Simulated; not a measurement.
# O6AuLu3, a composed functional: a self-consistent calculation at fixed positions

Program: an electronic-structure code (development build), plane waves with its own PAW datasets. The cell is a known structure type with other elements put in, at an estimated volume. It was generated, and needn't be a real material.

## Input

Lengths are in Å, energies in eV and positions fractional. Keys for the starting density, mixing and convergence are left out.

```yaml
crystal:
  lattice:
    - [3.55862, 0.0, 0.0]
    - [-0.101118, 5.42392, 0.0]
    - [-1.526979, -0.089285, 6.672422]
  atoms:
    - { symbol: O, position: [0.13, 0.797, 0.793] }
    - { symbol: O, position: [0.87, 0.203, 0.207] }
    - { symbol: Au, position: [0.0, 0.0, 0.0] }
    - { symbol: Lu, position: [0.0, 0.0, 0.5] }
    - { symbol: O, position: [0.162, 0.303, 0.885] }
    - { symbol: O, position: [0.838, 0.697, 0.115] }
    - { symbol: Lu, position: [0.39013, 0.47242, 0.23472] }
    - { symbol: Lu, position: [0.60987, 0.52758, 0.76528] }
    - { symbol: O, position: [0.484, 0.741, 0.4778] }
    - { symbol: O, position: [0.516, 0.259, 0.5222] }
kpoints:
  mp_grid: { grid: [5, 4, 3], shift: [0.5, 0.0, 0.0] }
magnetization:
  spin_polarized: false
scf:
  occupations: { method: fermi_dirac, width: 0.0384 }
  lower_state_search: "off"
hamiltonian:
  pseudopotentials: { kind: paw }
  xc: { exchange: r2scan, correlation: pbesol }
basis:
  ecutwfc: 500
```

## Result

- Free energy: -60877.9775 eV per cell, -6087.7978 eV per atom (its zero depends on the PAW datasets)
- Energy extrapolated to zero smearing: -60877.9775 eV per cell
- Valence electrons: 130
- k-points at the start of the run: 31
- Spin: not polarised

Electrons near each atom are the smooth valence density's integral over a sphere (radii in Å: O 0.95, Au 1.40, Lu 1.40). The spheres may overlap, only waves up to 11 Å⁻¹ are summed, and the values aren't ionic charges.

| Atom | Electrons |
|---|---|
| O 1 | 5.83 |
| O 2 | 5.83 |
| Au 3 | 18.52 |
| Lu 4 | 22.97 |
| O 5 | 5.77 |
| O 6 | 5.77 |
| Lu 7 | 23.02 |
| Lu 8 | 23.02 |
| O 9 | 5.81 |
| O 10 | 5.81 |

Long-wave Fourier components of the smooth valence density, as its integral over the cell times exp(-iG·r), in electrons:

| h k l | d, Å | Re | Im |
|---|---|---|---|
| 0 0 1 | 6.672 | -1.15 | 0.00 |
| 0 1 0 | 5.423 | -6.04 | 0.00 |
| 0 1 -1 | 4.236 | -2.05 | 0.00 |
| 0 1 1 | 4.181 | -19.2 | 0.00 |
| 1 0 0 | 3.468 | 4.63 | 0.00 |
| 1 0 -1 | 3.404 | 18.2 | 0.00 |
| 0 0 2 | 3.336 | -2.62 | 0.00 |
| 1 -1 0 | 2.950 | 58.8 | 0.00 |
| 1 -1 -1 | 2.901 | -20.3 | 0.00 |
| 1 1 0 | 2.894 | 50.6 | 0.00 |
| 1 1 -1 | 2.865 | -31.0 | 0.00 |
| 0 1 -2 | 2.859 | 56.8 | 0.00 |
| 1 0 1 | 2.830 | -4.62 | 0.00 |
| 0 1 2 | 2.825 | 57.1 | 0.00 |

This state isn't known to be the ground state.
